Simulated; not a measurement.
# As2CaAg2, r2SCAN: a self-consistent calculation at fixed positions

Program: an electronic-structure code (development build), plane waves with its own PAW datasets. The cell is a known structure type with other elements put in, then strained and with its atoms displaced. It was generated, and needn't be a real material.

## Input

Lengths are in Å, energies in eV and positions fractional. Keys for the starting density, mixing and convergence are left out.

```yaml
crystal:
  lattice:
    - [4.299949, 0.023802, 0.176781]
    - [-2.129362, 3.668613, -0.078829]
    - [0.297751, 0.018596, 7.396415]
  atoms:
    - { symbol: As, position: [0.313633, 0.63773, 0.267156] }
    - { symbol: As, position: [0.642241, 0.287805, 0.732055] }
    - { symbol: Ca, position: [0.018468, 0.042741, 0.00894] }
    - { symbol: Ag, position: [0.258177, 0.60753, 0.634311] }
    - { symbol: Ag, position: [0.624778, 0.332241, 0.382242] }
kpoints:
  mp_grid: { grid: [5, 5, 3], shift: [0.5, 0.0, 0.5] }
magnetization:
  spin_polarized: false
scf:
  occupations: { method: fermi_dirac, width: 0.0375 }
  lower_state_search: "off"
hamiltonian:
  pseudopotentials: { kind: paw }
  xc: r2scan
basis:
  ecutwfc: 500
```

## Result

- Free energy: -26760.1334 eV per cell, -5352.0267 eV per atom (its zero depends on the PAW datasets)
- Energy extrapolated to zero smearing: -26760.1262 eV per cell
- Valence electrons: 78
- k-points at the start of the run: 38
- Spin: not polarised

Electrons near each atom are the smooth valence density's integral over a sphere (radii in Å: As 1.40, Ca 1.40, Ag 1.40). The spheres may overlap, only waves up to 11 Å⁻¹ are summed, and the values aren't ionic charges.

| Atom | Electrons |
|---|---|
| As 1 | 14.12 |
| As 2 | 14.19 |
| Ca 3 | 8.36 |
| Ag 4 | 18.19 |
| Ag 5 | 18.15 |

Long-wave Fourier components of the smooth valence density, as its integral over the cell times exp(-iG·r), in electrons:

| h k l | d, Å | Re | Im |
|---|---|---|---|
| 0 0 1 | 7.378 | -19.0 | 0.78 |
| 1 0 0 | 3.724 | -16.1 | -6.62 |
| 0 0 2 | 3.689 | -16.2 | -0.78 |
| 1 -1 0 | 3.688 | -17.7 | -0.05 |
| 0 1 0 | 3.680 | -22.0 | -7.63 |
| 1 0 1 | 3.426 | 13.2 | 4.46 |
| 1 -1 1 | 3.392 | 16.3 | -2.37 |
| 0 1 1 | 3.299 | 22.8 | 2.43 |
| 0 1 -1 | 3.288 | 14.4 | 1.01 |
| 1 0 -1 | 3.231 | 15.9 | -1.73 |
| 1 -1 -1 | 3.213 | 13.6 | 8.56 |
| 1 0 2 | 2.721 | -2.76 | -4.88 |
| 1 -1 2 | 2.701 | 32.4 | 1.22 |
| 0 1 2 | 2.611 | 26.3 | 0.76 |

This state isn't known to be the ground state.
